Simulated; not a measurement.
# Mo4S8Al, a composed functional: a self-consistent calculation at fixed positions

Program: an electronic-structure code (development build), plane waves with its own PAW datasets. The cell is strained, with displaced atoms. It was generated, and needn't be a real material.

## Input

Lengths are in Å, energies in eV and positions fractional. Keys for the starting density, mixing and convergence are left out.

```yaml
crystal:
  lattice:
    - [6.961292, -0.00447, 0.001299]
    - [3.43733, 6.060473, 0.003413]
    - [3.440996, 2.005982, 5.711356]
  atoms:
    - { symbol: Mo, position: [0.402814, 0.386832, 0.412241] }
    - { symbol: S, position: [0.648775, 0.633001, 0.635033] }
    - { symbol: S, position: [0.643291, 0.649754, 0.086004] }
    - { symbol: S, position: [0.101373, 0.650881, 0.632273] }
    - { symbol: S, position: [0.632675, 0.094309, 0.640502] }
    - { symbol: Al, position: [0.988974, 0.016697, 0.998623] }
    - { symbol: S, position: [0.135272, 0.153419, 0.608497] }
    - { symbol: S, position: [0.604477, 0.144192, 0.147991] }
    - { symbol: S, position: [0.142459, 0.600496, 0.160718] }
    - { symbol: S, position: [0.13466, 0.121493, 0.145773] }
    - { symbol: Mo, position: [0.403004, 0.397392, 0.815282] }
    - { symbol: Mo, position: [0.824581, 0.390575, 0.400866] }
    - { symbol: Mo, position: [0.399426, 0.821462, 0.399938] }
kpoints:
  mp_grid: { grid: [3, 3, 3], shift: [0.0, 0.0, 0.0] }
magnetization:
  spin_polarized: false
scf:
  occupations: { method: fermi_dirac }
  lower_state_search: "off"
hamiltonian:
  pseudopotentials: { kind: paw }
  xc: { exchange: rpw86, correlation: vwn5 }
basis:
  ecutwfc: 420
```

## Result

- Free energy: -28213.7195 eV per cell, -2170.2861 eV per atom (its zero depends on the PAW datasets)
- Energy extrapolated to zero smearing: -28213.6089 eV per cell
- Valence electrons: 107
- k-points at the start of the run: 14
- Spin: not polarised

Electrons near each atom are the smooth valence density's integral over a sphere (radii in Å: Mo 1.40, S 1.32, Al 1.40). The spheres may overlap, only waves up to 11 Å⁻¹ are summed, and the values aren't ionic charges.

| Atom | Electrons |
|---|---|
| Mo 1 | 12.80 |
| S 2 | 5.53 |
| S 3 | 5.40 |
| S 4 | 5.53 |
| S 5 | 5.58 |
| Al 6 | 2.47 |
| S 7 | 5.58 |
| S 8 | 5.58 |
| S 9 | 5.48 |
| S 10 | 5.53 |
| Mo 11 | 12.65 |
| Mo 12 | 12.66 |
| Mo 13 | 12.68 |

Long-wave Fourier components of the smooth valence density, as its integral over the cell times exp(-iG·r), in electrons:

| h k l | d, Å | Re | Im |
|---|---|---|---|
| 0 1 0 | 5.718 | -19.9 | -11.1 |
| 1 0 0 | 5.716 | -21.0 | -9.32 |
| 0 0 1 | 5.710 | -23.0 | -9.30 |
| 1 1 1 | 5.669 | -19.0 | 10.3 |
| 0 1 1 | 4.944 | 9.06 | -0.32 |
| 1 0 1 | 4.939 | 8.17 | -0.63 |
| 1 1 0 | 4.934 | 8.01 | -0.16 |
| 1 -1 0 | 3.507 | 2.92 | -0.73 |
| 1 0 -1 | 3.501 | 3.48 | 1.85 |
| 0 1 -1 | 3.501 | 3.57 | 2.37 |
| 1 2 1 | 3.483 | 2.52 | -2.07 |
| 1 1 2 | 3.481 | 3.66 | -1.34 |
| 2 1 1 | 3.481 | 3.22 | -0.22 |
| 1 -1 -1 | 2.989 | 8.37 | -11.5 |

This state isn't known to be the ground state.
